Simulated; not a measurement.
# Na2V2O4, r2SCAN +U with spin-orbit coupling: a self-consistent calculation at fixed positions

Program: an electronic-structure code (development build), plane waves with its own PAW datasets. The cell is a known structure type with other elements put in, at an estimated volume. It was generated, and needn't be a real material.

## Input

Lengths are in Å, energies in eV and positions fractional. Keys for the starting density, mixing and convergence are left out.

```yaml
crystal:
  lattice:
    - [2.84204, 4.922556, 0.0]
    - [-1.42102, 2.461278, 0.0]
    - [0.0, -1.640852, 5.245416]
  atoms:
    - { symbol: Na, position: [0.0, 0.0, 0.0] }
    - { symbol: Na, position: [0.5, 0.0, 0.0] }
    - { symbol: V, position: [0.25, 0.5, 0.5], spin: 2, spin_axis: [0.0, -0.29855, 0.95439] }
    - { symbol: V, position: [0.75, 0.5, 0.5], spin: -2, spin_axis: [0.0, -0.29855, 0.95439] }
    - { symbol: O, position: [0.114, 0.228, 0.684] }
    - { symbol: O, position: [0.614, 0.228, 0.684] }
    - { symbol: O, position: [0.386, 0.772, 0.316] }
    - { symbol: O, position: [0.886, 0.772, 0.316] }
kpoints:
  mp_grid: { grid: [4, 7, 4], shift: [0.0, 0.0, 0.5] }
magnetization:
  noncollinear: true
  spin_orbit: true
scf:
  occupations: { method: fermi_dirac }
hamiltonian:
  pseudopotentials: { kind: paw_fr }
  xc: r2scan
  hubbard:
    projectors: all-electron-ortho-atomic
    sites: [{ species: V, l: d, u_eff: 6.9 }]
basis:
  ecutwfc: 500
```

## Result

- Free energy: -11082.6477 eV per cell, -1385.3310 eV per atom (its zero depends on the PAW datasets)
- Energy extrapolated to zero smearing: -11082.6477 eV per cell
- Valence electrons: 68
- k-points at the start of the run: 56
- Spin: spinor wavefunctions
- Total spin moment of the cell: about (0.0, 0.0, 0.0) μB

Electrons near each atom are the smooth valence density's integral over a sphere (radii in Å: Na 1.40, V 1.40, O 0.95). The spheres may overlap, only waves up to 11 Å⁻¹ are summed, and the values aren't ionic charges. The spin moments are the program's own, under a smooth weight round each atom that overlaps its neighbours', so an atom can show some of a neighbour's spin and they needn't add up to the total.

| Atom | Electrons | Spin moment (x, y, z), μB |
|---|---|---|
| Na 1 | 8.65 | 0.00, 0.00, 0.00 |
| Na 2 | 8.65 | 0.00, 0.00, 0.00 |
| V 3 | 13.86 | 0.00, -0.49, 1.58 |
| V 4 | 13.86 | 0.00, 0.49, -1.58 |
| O 5 | 5.98 | 0.00, -0.03, 0.09 |
| O 6 | 5.98 | 0.00, 0.03, -0.09 |
| O 7 | 5.98 | 0.00, -0.03, 0.09 |
| O 8 | 5.98 | 0.00, 0.03, -0.09 |

Eigenvalues of the Hubbard occupation matrices (spin and orbital together):

- V 3 3d: 0.07 0.07 0.08 0.10 0.21 0.22 0.24 0.25 0.99 0.99
- V 4 3d: 0.07 0.07 0.08 0.10 0.21 0.22 0.24 0.25 0.99 0.99

Long-wave Fourier components of the smooth valence density, as its integral over the cell times exp(-iG·r), in electrons:

| h k l | d, Å | Re | Im |
|---|---|---|---|
| 0 0 1 | 5.245 | -14.9 | 0.00 |
| 0 0 2 | 2.623 | 16.2 | 0.00 |
| 2 0 0 | 2.432 | 0.42 | 0.00 |
| 0 1 0 | 2.432 | 0.34 | 0.00 |
| 2 1 -1 | 2.432 | 0.34 | 0.00 |
| 2 0 -1 | 2.349 | 10.8 | 0.00 |
| 0 1 -1 | 2.349 | 10.9 | 0.00 |
| 2 1 0 | 2.349 | 10.9 | 0.00 |
| 2 0 1 | 2.087 | 34.2 | 0.00 |
| 0 1 1 | 2.087 | 34.4 | 0.00 |
| 2 1 -2 | 2.087 | 34.4 | 0.00 |
| 2 0 -2 | 1.939 | 6.79 | 0.00 |
| 0 1 -2 | 1.939 | 6.79 | 0.00 |
| 2 1 1 | 1.939 | 6.79 | 0.00 |

This state isn't known to be the ground state.
